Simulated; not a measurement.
# Co2Sc4, HSE06: a self-consistent calculation at fixed positions

Program: an electronic-structure code (development build), plane waves with its own PAW datasets. The cell matches entry 1524513 of the Crystallography Open Database, at 1.023 times its volume per atom.

## Input

Lengths are in Å, energies in eV and positions fractional. Keys for the starting density, mixing and convergence are left out.

```yaml
crystal:
  lattice:
    - [-3.21265724, 3.21265724, 2.83028201]
    - [3.21265724, -3.21265724, 2.83028201]
    - [3.21265724, 3.21265724, -2.83028201]
  atoms:
    - { symbol: Co, position: [0.25, 0.25, 0.0], spin: 3.0 }
    - { symbol: Co, position: [0.75, 0.75, 0.0], spin: -3.0 }
    - { symbol: Sc, position: [0.6744, 0.1744, 0.8488], spin: 0.0 }
    - { symbol: Sc, position: [0.1744, 0.3256, 0.5], spin: 0.0 }
    - { symbol: Sc, position: [0.3256, 0.8256, 0.1512], spin: 0.0 }
    - { symbol: Sc, position: [0.8256, 0.6744, 0.5], spin: 0.0 }
kpoints:
  mp_grid: { grid: [4, 4, 4], shift: [0, 0, 0] }
magnetization:
  spin_polarized: true
scf:
  occupations: { method: fermi_dirac }
hamiltonian:
  pseudopotentials: { kind: paw }
  xc: hse06
basis:
  ecutwfc: 420
```

## Result

- Free energy: -18792.9878 eV per cell, -3132.1646 eV per atom (its zero depends on the PAW datasets)
- Energy extrapolated to zero smearing: -18792.9143 eV per cell
- Valence electrons: 78
- k-points at the start of the run: 13
- Spin: collinear
- Total spin moment of the cell: about 0.0 μB

Electrons near each atom are the smooth valence density's integral over a sphere (radii in Å: Co 1.39, Sc 1.40). The spheres may overlap, only waves up to 11 Å⁻¹ are summed, and the values aren't ionic charges. The spin moments are the program's own, from other spheres that don't overlap.

| Atom | Electrons | Spin moment, μB |
|---|---|---|
| Co 1 | 16.60 | 1.67 |
| Co 2 | 16.60 | -1.67 |
| Sc 3 | 9.45 | 0.00 |
| Sc 4 | 9.45 | 0.00 |
| Sc 5 | 9.45 | 0.00 |
| Sc 6 | 9.45 | 0.00 |

Long-wave Fourier components of the smooth valence density, as its integral over the cell times exp(-iG·r), in electrons:

| h k l | d, Å | Re | Im |
|---|---|---|---|
| 0 0 1 | 4.543 | 22.7 | 0.00 |
| 1 -1 0 | 4.543 | 22.7 | 0.00 |
| 1 -1 -1 | 3.213 | 10.7 | 0.00 |
| 1 -1 1 | 3.213 | 10.7 | 0.00 |
| 1 1 -1 | 2.830 | -0.81 | 0.00 |
| 2 -1 -1 | 2.562 | -15.6 | 0.00 |
| 0 1 1 | 2.562 | 15.6 | 0.00 |
| 0 1 -2 | 2.562 | -15.6 | 0.00 |
| 1 0 1 | 2.562 | -15.6 | 0.00 |
| 1 0 -2 | 2.562 | 15.6 | 0.00 |
| 1 -2 0 | 2.562 | -15.6 | 0.00 |
| 1 -2 1 | 2.562 | 15.6 | 0.00 |
| 2 -1 0 | 2.562 | 15.6 | 0.00 |
| 0 2 -1 | 2.402 | -26.0 | 0.00 |

This state isn't known to be the ground state.
